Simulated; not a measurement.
# Sn4Ni4Y4, PBE: a self-consistent calculation at fixed positions

Program: an electronic-structure code (development build), plane waves with its own PAW datasets. The cell is strained, with displaced atoms. It was generated, and needn't be a real material.

## Input

Lengths are in Å, energies in eV and positions fractional. Keys for the starting density, mixing and convergence are left out.

```yaml
crystal:
  lattice:
    - [7.110381, 0.056969, -0.114519]
    - [0.035515, 4.350971, 0.028115]
    - [-0.123187, 0.048512, 7.300885]
  atoms:
    - { symbol: Sn, position: [0.301373, 0.255272, 0.410611] }
    - { symbol: Sn, position: [0.201868, 0.745035, 0.898444] }
    - { symbol: Sn, position: [0.795615, 0.232687, 0.092045] }
    - { symbol: Sn, position: [0.690358, 0.72828, 0.597087] }
    - { symbol: Ni, position: [0.195622, 0.269301, 0.091127] }
    - { symbol: Ni, position: [0.295624, 0.721996, 0.596148] }
    - { symbol: Ni, position: [0.706544, 0.234599, 0.405273] }
    - { symbol: Ni, position: [0.800738, 0.715105, 0.908455] }
    - { symbol: "Y", position: [0.98867, 0.252399, 0.699226] }
    - { symbol: "Y", position: [0.498051, 0.759007, 0.190378] }
    - { symbol: "Y", position: [0.50548, 0.22721, 0.80527] }
    - { symbol: "Y", position: [0.999159, 0.762529, 0.311997] }
kpoints:
  mp_grid: { grid: [3, 4, 3], shift: [0.5, 0.0, 0.0] }
magnetization:
  spin_polarized: false
scf:
  occupations: { method: gaussian, width: 0.013 }
  lower_state_search: "off"
hamiltonian:
  pseudopotentials: { kind: paw }
  xc: pbe
basis:
  ecutwfc: 420
```

## Result

- Free energy: -62856.9675 eV per cell, -5238.0806 eV per atom (its zero depends on the PAW datasets)
- Energy extrapolated to zero smearing: -62856.9675 eV per cell
- Valence electrons: 172
- k-points at the start of the run: 19
- Spin: not polarised

Electrons near each atom are the smooth valence density's integral over a sphere (radii in Å: Sn 1.40, Ni 1.38, Y 1.40). The spheres may overlap, only waves up to 11 Å⁻¹ are summed, and the values aren't ionic charges.

| Atom | Electrons |
|---|---|
| Sn 1 | 12.60 |
| Sn 2 | 12.67 |
| Sn 3 | 12.68 |
| Sn 4 | 12.65 |
| Ni 5 | 17.78 |
| Ni 6 | 17.91 |
| Ni 7 | 17.84 |
| Ni 8 | 17.87 |
| Y 9 | 9.01 |
| Y 10 | 8.99 |
| Y 11 | 9.03 |
| Y 12 | 8.97 |

Long-wave Fourier components of the smooth valence density, as its integral over the cell times exp(-iG·r), in electrons:

| h k l | d, Å | Re | Im |
|---|---|---|---|
| 0 0 1 | 7.298 | 0.30 | 1.62 |
| 1 0 0 | 7.107 | 0.33 | 0.95 |
| 1 0 -1 | 5.178 | 16.0 | 1.12 |
| 1 0 1 | 5.009 | 17.3 | 0.24 |
| 0 1 0 | 4.350 | -5.57 | -0.44 |
| 0 1 1 | 3.759 | -30.9 | -4.73 |
| 1 1 0 | 3.738 | 0.35 | 2.04 |
| 0 1 -1 | 3.715 | 28.8 | 4.26 |
| 1 -1 0 | 3.683 | -3.09 | 3.80 |
| 0 0 2 | 3.649 | 17.4 | 0.40 |
| 2 0 0 | 3.553 | -53.1 | -0.50 |
| 1 1 -1 | 3.335 | -22.4 | -3.18 |
| 1 -1 -1 | 3.327 | 11.6 | -0.65 |
| 1 1 1 | 3.319 | -16.5 | -2.81 |

This state isn't known to be the ground state.
